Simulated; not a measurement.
# H8, a composed functional: a self-consistent calculation at fixed positions

Program: an electronic-structure code (development build), plane waves with its own PAW datasets. The cell is a known structure type with other elements put in, at an estimated volume, with no exact symmetry. It was generated, and needn't be a real material.

## Input

Lengths are in Å, energies in eV and positions fractional. Keys for the starting density, mixing and convergence are left out.

```yaml
crystal:
  lattice:
    - [3.802917, -0.00138976, 0.00168857]
    - [-0.00138976, 3.79948872, 0.00438186]
    - [0.00168857, 0.00438186, 3.79734994]
  atoms:
    - { symbol: H, position: [0.01413, 0.003201, 0.999401] }
    - { symbol: H, position: [0.49768, 0.462912, 0.526847] }
    - { symbol: H, position: [0.998836, 0.517413, 0.253842] }
    - { symbol: H, position: [0.039898, 0.480149, 0.735163] }
    - { symbol: H, position: [0.209986, 0.02242, 0.49103] }
    - { symbol: H, position: [0.725781, 0.010584, 0.517335] }
    - { symbol: H, position: [0.527835, 0.743194, 0.994587] }
    - { symbol: H, position: [0.507987, 0.257981, 0.965916] }
kpoints:
  mp_grid: { grid: [5, 5, 5], shift: [0.0, 0.5, 0.0] }
magnetization:
  spin_polarized: false
scf:
  occupations: { method: gaussian, width: 0.019 }
  lower_state_search: "off"
hamiltonian:
  pseudopotentials: { kind: paw }
  xc:
    exchange: { pbe: { weight: 1.0, kappa: 1.007, mu: 0.2421 } }
    correlation: pbe
basis:
  ecutwfc: 420
```

## Result

- Free energy: -114.1848 eV per cell, -14.2731 eV per atom (its zero depends on the PAW datasets)
- Energy extrapolated to zero smearing: -114.1846 eV per cell
- Valence electrons: 8
- k-points at the start of the run: 63
- Spin: not polarised

Electrons near each atom are the smooth valence density's integral over a sphere (radii in Å: H 0.66). The spheres may overlap, only waves up to 11 Å⁻¹ are summed, and the values aren't ionic charges.

| Atom | Electrons |
|---|---|
| H 1 | 0.42 |
| H 2 | 0.42 |
| H 3 | 0.42 |
| H 4 | 0.42 |
| H 5 | 0.42 |
| H 6 | 0.42 |
| H 7 | 0.42 |
| H 8 | 0.42 |

Long-wave Fourier components of the smooth valence density, as its integral over the cell times exp(-iG·r), in electrons:

| h k l | d, Å | Re | Im |
|---|---|---|---|
| 1 0 0 | 3.803 | 0.07 | -0.07 |
| 0 1 0 | 3.800 | -0.04 | -0.32 |
| 0 0 1 | 3.797 | -0.08 | 0.33 |
| 0 1 1 | 2.689 | 0.23 | 0.18 |
| 1 -1 0 | 2.689 | 0.22 | 0.00 |
| 1 0 1 | 2.688 | -0.09 | -0.18 |
| 1 1 0 | 2.687 | -0.01 | 0.20 |
| 1 0 -1 | 2.686 | -0.15 | 0.34 |
| 0 1 -1 | 2.683 | -0.23 | 0.31 |
| 1 1 1 | 2.196 | -0.11 | -0.09 |
| 1 -1 -1 | 2.196 | 0.26 | -0.06 |
| 1 -1 1 | 2.193 | -0.06 | 0.12 |
| 1 1 -1 | 2.191 | 0.21 | -0.25 |
| 2 0 0 | 1.901 | 1.13 | -0.52 |

This state isn't known to be the ground state.
